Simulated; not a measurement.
# Cl8V2, LC-ωPBE: a self-consistent calculation at fixed positions

Program: an electronic-structure code (development build), plane waves with its own PAW datasets. The cell is a known structure type with other elements put in, then strained and with its atoms displaced. It was generated, and needn't be a real material.

## Input

Lengths are in Å, energies in eV and positions fractional. Keys for the starting density, mixing and convergence are left out.

```yaml
crystal:
  lattice:
    - [0.048965, 6.753252, -0.006443]
    - [3.88211, -3.352659, 4.346525]
    - [4.336901, 3.411075, -4.444391]
  atoms:
    - { symbol: Cl, position: [0.671753, 0.195796, 0.841136] }
    - { symbol: Cl, position: [0.366325, 0.801718, 0.114787] }
    - { symbol: Cl, position: [0.270123, 0.743807, 0.710007] }
    - { symbol: Cl, position: [0.229819, 0.238083, 0.290281] }
    - { symbol: Cl, position: [0.731104, 0.239335, 0.266066] }
    - { symbol: Cl, position: [0.746088, 0.726392, 0.7051] }
    - { symbol: Cl, position: [0.194252, 0.209631, 0.814853] }
    - { symbol: Cl, position: [0.778812, 0.751567, 0.171222] }
    - { symbol: V, position: [0.237953, 0.003753, 0.004719] }
    - { symbol: V, position: [0.758361, 0.989048, 0.996008] }
kpoints:
  mp_grid: { grid: [2, 2, 2], shift: [0, 0, 0] }
magnetization:
  spin_polarized: false
scf:
  occupations: { method: fermi_dirac, width: 0.0353 }
hamiltonian:
  pseudopotentials: { kind: paw }
  xc: lc_wpbe
basis:
  ecutwfc: 420
```

## Result

The hybrid ran on the mesh above. Its free energy and density were then corrected to a 4×3×3 mesh, by adding the change that a PBE run showed between the two meshes.

- Free energy: -14481.1326 eV per cell, -1448.1133 eV per atom (its zero depends on the PAW datasets)
- Valence electrons: 82
- k-points at the start of the run: 8
- Spin: not polarised

Electrons near each atom are the smooth valence density's integral over a sphere (radii in Å: Cl 1.28, V 1.40). The spheres may overlap, only waves up to 11 Å⁻¹ are summed, and the values aren't ionic charges.

| Atom | Electrons |
|---|---|
| Cl 1 | 6.27 |
| Cl 2 | 6.38 |
| Cl 3 | 6.24 |
| Cl 4 | 6.26 |
| Cl 5 | 6.24 |
| Cl 6 | 6.21 |
| Cl 7 | 6.23 |
| Cl 8 | 6.20 |
| V 9 | 12.26 |
| V 10 | 12.49 |

Long-wave Fourier components of the smooth valence density, as the integral over the cell of the density times exp(-iG·r), in electrons:

| h k l | d, Å | Re | Im |
|---|---|---|---|
| 0 0 1 | 6.176 | 30.0 | 1.20 |
| 0 1 0 | 5.828 | 27.2 | 0.79 |
| 1 -1 1 | 5.357 | -0.64 | -0.19 |
| 1 0 0 | 5.348 | -2.88 | 1.02 |
| 1 0 1 | 5.251 | 0.78 | 1.00 |
| 1 -1 0 | 5.178 | 2.75 | 1.11 |
| 0 1 -1 | 4.389 | 26.5 | 1.17 |
| 0 1 1 | 4.103 | 18.2 | 0.61 |
| 1 -1 2 | 3.433 | -1.03 | 0.89 |
| 1 0 -1 | 3.408 | -2.70 | 0.34 |
| 2 -1 1 | 3.376 | -17.3 | -0.67 |
| 1 0 2 | 3.333 | 1.06 | 0.01 |
| 1 1 0 | 3.306 | -2.25 | -3.12 |
| 1 -1 -1 | 3.294 | -0.25 | 1.19 |

This state isn't known to be the ground state.
